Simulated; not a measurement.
# Lu4In4Os4, a composed functional: a self-consistent calculation at fixed positions

Program: an electronic-structure code (development build), plane waves with its own PAW datasets. The cell is a known structure type with other elements put in, at an estimated volume. It was generated, and needn't be a real material.

## Input

Lengths are in Å, energies in eV and positions fractional. Keys for the starting density, mixing and convergence are left out.

```yaml
crystal:
  lattice:
    - [6.921701, 0.0, 0.0]
    - [0.0, 4.142392, 0.0]
    - [0.0, 0.0, 8.504978]
  atoms:
    - { symbol: Lu, position: [0.03837, 0.25, 0.82488] }
    - { symbol: Lu, position: [0.46163, 0.75, 0.32488] }
    - { symbol: Lu, position: [0.53837, 0.25, 0.67512] }
    - { symbol: Lu, position: [0.96163, 0.75, 0.17512] }
    - { symbol: In, position: [0.14215, 0.25, 0.44103] }
    - { symbol: In, position: [0.35785, 0.75, 0.94103] }
    - { symbol: In, position: [0.64215, 0.25, 0.05897] }
    - { symbol: In, position: [0.85785, 0.75, 0.55897] }
    - { symbol: Os, position: [0.74589, 0.25, 0.36541] }
    - { symbol: Os, position: [0.75411, 0.75, 0.86541] }
    - { symbol: Os, position: [0.24589, 0.25, 0.13459] }
    - { symbol: Os, position: [0.25411, 0.75, 0.63459] }
kpoints:
  mp_grid: { grid: [3, 4, 2], shift: [0.0, 0.5, 0.5] }
magnetization:
  spin_polarized: false
scf:
  occupations: { method: fermi_dirac }
  lower_state_search: "off"
hamiltonian:
  pseudopotentials: { kind: paw }
  xc: { exchange: pbe, correlation: lyp }
basis:
  ecutwfc: 420
```

## Result

- Free energy: -126747.0236 eV per cell, -10562.2520 eV per atom (its zero depends on the PAW datasets)
- Energy extrapolated to zero smearing: -126746.9083 eV per cell
- Valence electrons: 216
- k-points at the start of the run: 4
- Spin: not polarised

Electrons near each atom are the smooth valence density's integral over a sphere (radii in Å: Lu 1.40, In 1.40, Os 1.40). The spheres may overlap, only waves up to 11 Å⁻¹ are summed, and the values aren't ionic charges.

| Atom | Electrons |
|---|---|
| Lu 1 | 22.98 |
| Lu 2 | 22.98 |
| Lu 3 | 22.98 |
| Lu 4 | 22.98 |
| In 5 | 11.75 |
| In 6 | 11.75 |
| In 7 | 11.75 |
| In 8 | 11.75 |
| Os 9 | 14.95 |
| Os 10 | 14.95 |
| Os 11 | 14.95 |
| Os 12 | 14.95 |

Long-wave Fourier components of the smooth valence density, as its integral over the cell times exp(-iG·r), in electrons:

| h k l | d, Å | Re | Im |
|---|---|---|---|
| 1 0 1 | 5.369 | 14.3 | 0.00 |
| 1 0 -1 | 5.369 | 14.3 | 0.00 |
| 0 0 2 | 4.253 | -25.0 | 0.00 |
| 0 1 1 | 3.724 | 22.3 | 0.00 |
| 0 1 -1 | 3.724 | -22.3 | 0.00 |
| 1 0 2 | 3.623 | -9.99 | 0.00 |
| 1 0 -2 | 3.623 | 9.99 | 0.00 |
| 2 0 0 | 3.461 | 16.6 | 0.00 |
| 1 1 1 | 3.280 | -10.6 | 0.00 |
| 1 1 -1 | 3.280 | -10.6 | 0.00 |
| 1 -1 1 | 3.280 | 10.6 | 0.00 |
| 1 -1 -1 | 3.280 | 10.6 | 0.00 |
| 2 0 1 | 3.206 | 16.6 | 0.00 |
| 2 0 -1 | 3.206 | -16.6 | 0.00 |

This state isn't known to be the ground state.
